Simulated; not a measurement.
# Sb2Co2, r2SCAN: a self-consistent calculation at fixed positions

Program: an electronic-structure code (development build), plane waves with its own PAW datasets. The cell is disordered. It was generated, and needn't be a real material.

## Input

Lengths are in Å, energies in eV and positions fractional. Keys for the starting density, mixing and convergence are left out.

```yaml
crystal:
  lattice:
    - [3.961815, -0.249749, 0.409761]
    - [-0.984132, 4.25659, 0.516882]
    - [-0.491419, -1.252057, 3.924525]
  atoms:
    - { symbol: Sb, position: [0.466527, 0.230879, 0.769119] }
    - { symbol: Sb, position: [0.376307, 0.762641, 0.138241] }
    - { symbol: Co, position: [0.857962, 0.821438, 0.594624] }
    - { symbol: Co, position: [0.887004, 0.283509, 0.284412] }
kpoints:
  mp_grid: { grid: [5, 4, 5], shift: [0.5, 0.5, 0.0] }
magnetization:
  spin_polarized: false
scf:
  occupations: { method: fermi_dirac }
  lower_state_search: "off"
hamiltonian:
  pseudopotentials: { kind: paw }
  xc: r2scan
basis:
  ecutwfc: 500
```

## Result

- Free energy: -23258.2257 eV per cell, -5814.5564 eV per atom (its zero depends on the PAW datasets)
- Energy extrapolated to zero smearing: -23258.1324 eV per cell
- Valence electrons: 64
- k-points at the start of the run: 50
- Spin: not polarised

Electrons near each atom are the smooth valence density's integral over a sphere (radii in Å: Sb 1.40, Co 1.39). The spheres may overlap, only waves up to 11 Å⁻¹ are summed, and the values aren't ionic charges.

| Atom | Electrons |
|---|---|
| Sb 1 | 13.35 |
| Sb 2 | 13.30 |
| Co 3 | 16.66 |
| Co 4 | 16.69 |

Long-wave Fourier components of the smooth valence density, as the integral over the cell of the density times exp(-iG·r), in electrons:

| h k l | d, Å | Re | Im |
|---|---|---|---|
| 0 1 0 | 4.180 | 5.43 | -1.07 |
| 0 0 1 | 4.095 | -6.63 | -3.49 |
| 1 0 0 | 3.838 | 1.65 | 10.5 |
| 1 -1 0 | 3.316 | -4.04 | 1.73 |
| 0 1 -1 | 3.193 | -0.78 | -8.51 |
| 1 0 -1 | 2.866 | -13.1 | -5.36 |
| 1 0 1 | 2.739 | -13.1 | -21.5 |
| 0 1 1 | 2.715 | -6.51 | 3.68 |
| 1 -1 1 | 2.696 | 9.07 | 24.3 |
| 1 1 0 | 2.506 | 3.01 | 1.68 |
| 1 -1 -1 | 2.473 | -29.8 | -17.0 |
| 1 1 -1 | 2.268 | 29.9 | 4.50 |
| 1 -2 0 | 2.092 | 7.85 | -14.0 |
| 0 2 0 | 2.090 | -27.3 | 11.4 |

This state isn't known to be the ground state. Spin polarisation was switched off, and a magnetic state may lie much lower.
